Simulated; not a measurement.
# Fe6Ge6Mg, r2SCAN: a self-consistent calculation at fixed positions

Program: an electronic-structure code (development build), plane waves with its own PAW datasets. The cell is strained, with displaced atoms. It was generated, and needn't be a real material.

## Input

Lengths are in Å, energies in eV and positions fractional. Keys for the starting density, mixing and convergence are left out.

```yaml
crystal:
  lattice:
    - [2.503793, 4.278713, -0.014965]
    - [-2.473863, 4.261433, 0.013795]
    - [-0.045663, -0.001073, 7.87436]
  atoms:
    - { symbol: Fe, position: [0.498342, 0.511127, 0.266102] }
    - { symbol: Fe, position: [0.51423, 0.983208, 0.260755] }
    - { symbol: Fe, position: [0.009188, 0.492422, 0.245133] }
    - { symbol: Fe, position: [0.991666, 0.529779, 0.748172] }
    - { symbol: Fe, position: [0.483836, 0.997539, 0.736313] }
    - { symbol: Fe, position: [0.498924, 0.507472, 0.75295] }
    - { symbol: Ge, position: [0.334786, 0.337855, 0.997625] }
    - { symbol: Ge, position: [0.652577, 0.668264, 0.002747] }
    - { symbol: Mg, position: [0.007479, 0.983313, 0.005503] }
    - { symbol: Ge, position: [0.00768, 0.00127, 0.340321] }
    - { symbol: Ge, position: [0.990669, 0.998525, 0.664064] }
    - { symbol: Ge, position: [0.309802, 0.338855, 0.484938] }
    - { symbol: Ge, position: [0.654606, 0.680092, 0.50082] }
kpoints:
  mp_grid: { grid: [4, 4, 3], shift: [0.0, 0.0, 0.0] }
magnetization:
  spin_polarized: false
scf:
  occupations: { method: fermi_dirac }
  lower_state_search: "off"
hamiltonian:
  pseudopotentials: { kind: paw }
  xc: r2scan
basis:
  ecutwfc: 500
```

## Result

- Free energy: -54655.7261 eV per cell, -4204.2866 eV per atom (its zero depends on the PAW datasets)
- Energy extrapolated to zero smearing: -54655.4243 eV per cell
- Valence electrons: 190
- k-points at the start of the run: 26
- Spin: not polarised

Electrons near each atom are the smooth valence density's integral over a sphere (radii in Å: Fe 1.40, Ge 1.40, Mg 1.40). The spheres may overlap, only waves up to 11 Å⁻¹ are summed, and the values aren't ionic charges.

| Atom | Electrons |
|---|---|
| Fe 1 | 16.42 |
| Fe 2 | 16.41 |
| Fe 3 | 16.37 |
| Fe 4 | 16.27 |
| Fe 5 | 16.33 |
| Fe 6 | 16.31 |
| Ge 7 | 13.32 |
| Ge 8 | 13.36 |
| Mg 9 | 9.01 |
| Ge 10 | 13.27 |
| Ge 11 | 13.29 |
| Ge 12 | 13.46 |
| Ge 13 | 13.54 |

Long-wave Fourier components of the smooth valence density, as the integral over the cell of the density times exp(-iG·r), in electrons:

| h k l | d, Å | Re | Im |
|---|---|---|---|
| 0 0 1 | 7.874 | -7.73 | -1.28 |
| 1 0 0 | 4.313 | -18.9 | -2.42 |
| 0 1 0 | 4.287 | -18.3 | 6.83 |
| 1 1 0 | 4.270 | -18.6 | -1.44 |
| 0 0 2 | 3.937 | -36.0 | 3.20 |
| 1 0 -1 | 3.799 | -1.32 | -0.03 |
| 0 1 1 | 3.781 | -7.94 | 0.75 |
| 1 0 1 | 3.767 | -2.77 | 0.46 |
| 1 1 -1 | 3.754 | 0.29 | 0.30 |
| 1 1 1 | 3.753 | -1.95 | 1.83 |
| 0 1 -1 | 3.750 | -3.27 | -0.47 |
| 1 0 -2 | 2.923 | -1.42 | 2.85 |
| 0 1 2 | 2.914 | 4.24 | -6.01 |
| 1 1 -2 | 2.895 | 2.95 | -2.38 |

This state isn't known to be the ground state. Spin polarisation was switched off, and a magnetic state may lie much lower.
